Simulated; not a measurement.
# O16Al8Ca4, r2SCAN: a self-consistent calculation at fixed positions

Program: an electronic-structure code (development build), plane waves with its own PAW datasets. The cell is a slab in vacuum. It was generated, and needn't be a real material.

## Input

Lengths are in Å, energies in eV and positions fractional. Keys for the starting density, mixing and convergence are left out.

```yaml
crystal:
  lattice:
    - [3.789022, 0.0, 0.0]
    - [-0.017393, 8.117519, 0.0]
    - [0.0, 0.0, 18.290767]
  atoms:
    - { symbol: O, position: [0.219272, 0.195609, 0.094676] }
    - { symbol: O, position: [0.249691, 0.527794, 0.357867] }
    - { symbol: O, position: [0.814571, 0.999165, 0.052236] }
    - { symbol: O, position: [0.77901, 0.354775, 0.317788] }
    - { symbol: O, position: [0.209983, 0.364087, 0.220679] }
    - { symbol: O, position: [0.193565, 0.742751, 0.479985] }
    - { symbol: O, position: [0.806519, 0.177033, 0.171165] }
    - { symbol: O, position: [0.732491, 0.551316, 0.436567] }
    - { symbol: Al, position: [0.270931, 0.961638, 0.051294] }
    - { symbol: Al, position: [0.24697, 0.311727, 0.335232] }
    - { symbol: Al, position: [0.776565, 0.238022, 0.073609] }
    - { symbol: Al, position: [0.74352, 0.58255, 0.332183] }
    - { symbol: Ca, position: [0.228899, 0.442395, 0.022202] }
    - { symbol: Ca, position: [0.266986, 0.806384, 0.27225] }
    - { symbol: Ca, position: [0.773745, 0.740839, 0.122337] }
    - { symbol: Ca, position: [0.77162, 0.10333, 0.38541] }
    - { symbol: O, position: [0.250193, 0.924379, 0.160007] }
    - { symbol: O, position: [0.256522, 0.256463, 0.421226] }
    - { symbol: O, position: [0.814202, 0.620192, 0.242516] }
    - { symbol: O, position: [0.74881, 0.012182, 0.506671] }
    - { symbol: O, position: [0.225026, 0.743563, 0.039283] }
    - { symbol: O, position: [0.265562, 0.132707, 0.303515] }
    - { symbol: O, position: [0.729078, 0.451844, 0.109453] }
    - { symbol: O, position: [0.745095, 0.815755, 0.372745] }
    - { symbol: Al, position: [0.253381, 0.142608, 0.194371] }
    - { symbol: Al, position: [0.25461, 0.483852, 0.452826] }
    - { symbol: Al, position: [0.711254, 0.414604, 0.202861] }
    - { symbol: Al, position: [0.759354, 0.759461, 0.481719] }
kpoints:
  mp_grid: { grid: [5, 3, 1], shift: [0.5, 0.5, 0.0] }
magnetization:
  spin_polarized: false
scf:
  occupations: { method: gaussian, width: 0.1055 }
  lower_state_search: "off"
hamiltonian:
  pseudopotentials: { kind: paw }
  xc: r2scan
basis:
  ecutwfc: 500
```

## Result

- Free energy: -20736.3585 eV per cell, -740.5842 eV per atom (its zero depends on the PAW datasets)
- Energy extrapolated to zero smearing: -20736.3217 eV per cell
- Valence electrons: 160
- k-points at the start of the run: 8
- Spin: not polarised

Electrons near each atom are the smooth valence density's integral over a sphere (radii in Å: O 0.95, Al 1.40, Ca 1.40). The spheres may overlap, only waves up to 11 Å⁻¹ are summed, and the values aren't ionic charges.

| Atom | Electrons |
|---|---|
| O 1 | 5.91 |
| O 2 | 5.99 |
| O 3 | 5.82 |
| O 4 | 5.93 |
| O 5 | 5.88 |
| O 6 | 5.76 |
| O 7 | 5.94 |
| O 8 | 5.88 |
| Al 9 | 3.42 |
| Al 10 | 5.93 |
| Al 11 | 3.79 |
| Al 12 | 4.12 |
| Ca 13 | 8.50 |
| Ca 14 | 8.51 |
| Ca 15 | 8.60 |
| Ca 16 | 8.67 |
| O 17 | 5.80 |
| O 18 | 5.89 |
| O 19 | 5.91 |
| O 20 | 5.39 |
| O 21 | 5.73 |
| O 22 | 5.93 |
| O 23 | 5.88 |
| O 24 | 5.71 |
| Al 25 | 3.93 |
| Al 26 | 3.14 |
| Al 27 | 3.73 |
| Al 28 | 3.42 |

Long-wave Fourier components of the smooth valence density, as its integral over the cell times exp(-iG·r), in electrons:

| h k l | d, Å | Re | Im |
|---|---|---|---|
| 0 0 1 | 18.291 | -0.12 | -96.3 |
| 0 0 2 | 9.145 | 8.04 | -0.98 |
| 0 1 0 | 8.117 | -2.94 | -0.52 |
| 0 1 1 | 7.420 | -5.62 | 1.24 |
| 0 1 -1 | 7.420 | 2.94 | -5.92 |
| 0 0 3 | 6.097 | 3.73 | -35.6 |
| 0 1 2 | 6.071 | 5.42 | -0.65 |
| 0 1 -2 | 6.071 | -0.16 | 13.5 |
| 0 1 3 | 4.875 | -10.5 | -6.37 |
| 0 1 -3 | 4.875 | -6.17 | -4.40 |
| 0 0 4 | 4.573 | -4.19 | -9.93 |
| 0 2 0 | 4.059 | -7.70 | -0.71 |
| 0 1 4 | 3.984 | -3.22 | 7.53 |
| 0 1 -4 | 3.984 | -6.41 | 14.2 |

This state isn't known to be the ground state.
